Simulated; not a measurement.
# Pb2Ni3Se2, PBE: a self-consistent calculation at fixed positions

Program: an electronic-structure code (development build), plane waves with its own PAW datasets. The cell is a known structure type with other elements put in, then strained and with its atoms displaced. It was generated, and needn't be a real material.

## Input

Lengths are in Å, energies in eV and positions fractional. Keys for the starting density, mixing and convergence are left out.

```yaml
crystal:
  lattice:
    - [2.830796, -1.614432, -4.671317]
    - [0.00289, 3.294544, -4.692765]
    - [2.83943, 1.622755, 4.673662]
  atoms:
    - { symbol: Pb, position: [0.045795, 0.976389, 0.029407] }
    - { symbol: Pb, position: [0.504892, 0.471676, 0.528303] }
    - { symbol: Ni, position: [0.487492, 0.002846, 0.489134], spin: 2, spin_axis: [-0.75474, 0.03969, -0.65482] }
    - { symbol: Ni, position: [0.998168, 0.466872, 0.455234], spin: 2, spin_axis: [0.15333, -0.4895, -0.85842] }
    - { symbol: Ni, position: [0.952363, 0.069328, 0.485446], spin: 2, spin_axis: [-0.4063, 0.55417, -0.72651] }
    - { symbol: Se, position: [0.349846, 0.282366, 0.887006] }
    - { symbol: Se, position: [0.697674, 0.764381, 0.143512] }
kpoints:
  mp_grid: { grid: [4, 4, 4], shift: [0.5, 0.5, 0.0] }
magnetization:
  noncollinear: true
  spin_orbit: false
scf:
  occupations: { method: fermi_dirac }
hamiltonian:
  pseudopotentials: { kind: paw }
  xc: pbe
total_charge: -1
basis:
  ecutwfc: 420
```

## Result

- Free energy: -52257.0458 eV per cell, -7465.2923 eV per atom (its zero depends on the PAW datasets)
- Energy extrapolated to zero smearing: -52257.0025 eV per cell
- Valence electrons: 115
- k-points at the start of the run: 64
- Spin: spinor wavefunctions, with every site's spin moment under 0.01 μB

Electrons near each atom are the smooth valence density's integral over a sphere (radii in Å: Pb 1.40, Ni 1.38, Se 1.40). The spheres may overlap, only waves up to 11 Å⁻¹ are summed, and the values aren't ionic charges.

| Atom | Electrons |
|---|---|
| Pb 1 | 12.19 |
| Pb 2 | 12.22 |
| Ni 3 | 17.97 |
| Ni 4 | 17.68 |
| Ni 5 | 17.88 |
| Se 6 | 15.19 |
| Se 7 | 15.30 |

Long-wave Fourier components of the smooth valence density, as its integral over the cell times exp(-iG·r), in electrons:

| h k l | d, Å | Re | Im |
|---|---|---|---|
| 1 1 -1 | 4.679 | 10.8 | 0.86 |
| 0 1 0 | 4.649 | 13.3 | -10.4 |
| 0 0 1 | 4.636 | -28.5 | -8.80 |
| 1 0 0 | 4.623 | 2.65 | 2.80 |
| 1 1 0 | 4.034 | -17.0 | 0.10 |
| 0 1 -1 | 4.030 | -14.4 | 15.3 |
| 1 0 -1 | 4.010 | -19.7 | 2.79 |
| 1 2 -1 | 2.867 | 22.4 | 3.63 |
| 1 1 -2 | 2.852 | 11.3 | 5.17 |
| 2 1 -1 | 2.848 | 19.4 | -9.24 |
| 0 1 1 | 2.840 | 13.8 | 6.41 |
| 1 0 1 | 2.835 | 7.83 | -13.3 |
| 1 -1 0 | 2.833 | 15.9 | 5.79 |
| 1 2 -2 | 2.442 | 24.3 | -14.1 |

This state isn't known to be the ground state.
